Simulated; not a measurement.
# S2Gd2, PBE +U: a self-consistent calculation at fixed positions

Program: an electronic-structure code (development build), plane waves with its own PAW datasets. The cell is a known structure type with other elements put in, at an estimated volume. It was generated, and needn't be a real material.

## Input

Lengths are in Å, energies in eV and positions fractional. Keys for the starting density, mixing and convergence are left out.

```yaml
crystal:
  lattice:
    - [0.0, 2.74393974, 2.74393974]
    - [2.74393974, 0.0, 2.74393974]
    - [5.48787948, 5.48787948, 0.0]
  atoms:
    - { symbol: S, position: [0.5, 0.5, 0.25] }
    - { symbol: S, position: [0.5, 0.5, 0.75] }
    - { symbol: Gd, position: [0.0, 0.0, 0.0] }
    - { symbol: Gd, position: [0.0, 0.0, 0.5] }
kpoints:
  mp_grid: { grid: [6, 6, 3], shift: [0.0, 0.0, 0.5] }
magnetization:
  spin_polarized: true
scf:
  occupations: { method: fermi_dirac }
hamiltonian:
  pseudopotentials: { kind: paw }
  xc: pbe
  hubbard:
    projectors: all-electron-ortho-atomic
    sites: [{ species: Gd, l: f, u_eff: 3.0 }]
basis:
  ecutwfc: 420
```

## Result

- Free energy: -20476.4227 eV per cell, -5119.1057 eV per atom (its zero depends on the PAW datasets)
- Energy extrapolated to zero smearing: -20476.3930 eV per cell
- Valence electrons: 48
- k-points at the start of the run: 56 (the crystal's symmetry wasn't imposed)
- Spin: collinear
- Total spin moment of the cell: about 0.0 μB

Electrons near each atom are the smooth valence density's integral over a sphere (radii in Å: S 1.32, Gd 1.40). The spheres may overlap, only waves up to 11 Å⁻¹ are summed, and the values aren't ionic charges. The spin moments are the program's own, from other spheres that don't overlap.

| Atom | Electrons | Spin moment, μB |
|---|---|---|
| S 1 | 5.57 | 0.00 |
| S 2 | 5.57 | 0.00 |
| Gd 3 | 15.85 | -7.00 |
| Gd 4 | 15.85 | 7.00 |

Long-wave Fourier components of the smooth valence density, as its integral over the cell times exp(-iG·r), in electrons:

| h k l | d, Å | Re | Im |
|---|---|---|---|
| 0 0 2 | 3.168 | 16.0 | 0.00 |
| 0 1 0 | 3.168 | 16.0 | 0.00 |
| 1 0 0 | 3.168 | 16.0 | 0.00 |
| 1 1 2 | 3.168 | 16.0 | 0.00 |
| 0 1 2 | 2.744 | 23.7 | 0.00 |
| 1 0 2 | 2.744 | 23.7 | 0.00 |
| 1 1 0 | 2.744 | 23.7 | 0.00 |
| 0 1 -2 | 1.940 | 13.7 | 0.00 |
| 1 0 -2 | 1.940 | 13.7 | 0.00 |
| 1 1 4 | 1.940 | 13.7 | 0.00 |
| 1 2 2 | 1.940 | 13.7 | 0.00 |
| 1 -1 0 | 1.940 | 13.7 | 0.00 |
| 2 1 2 | 1.940 | 13.7 | 0.00 |
| 0 1 4 | 1.655 | 8.83 | 0.00 |

This state isn't known to be the ground state.
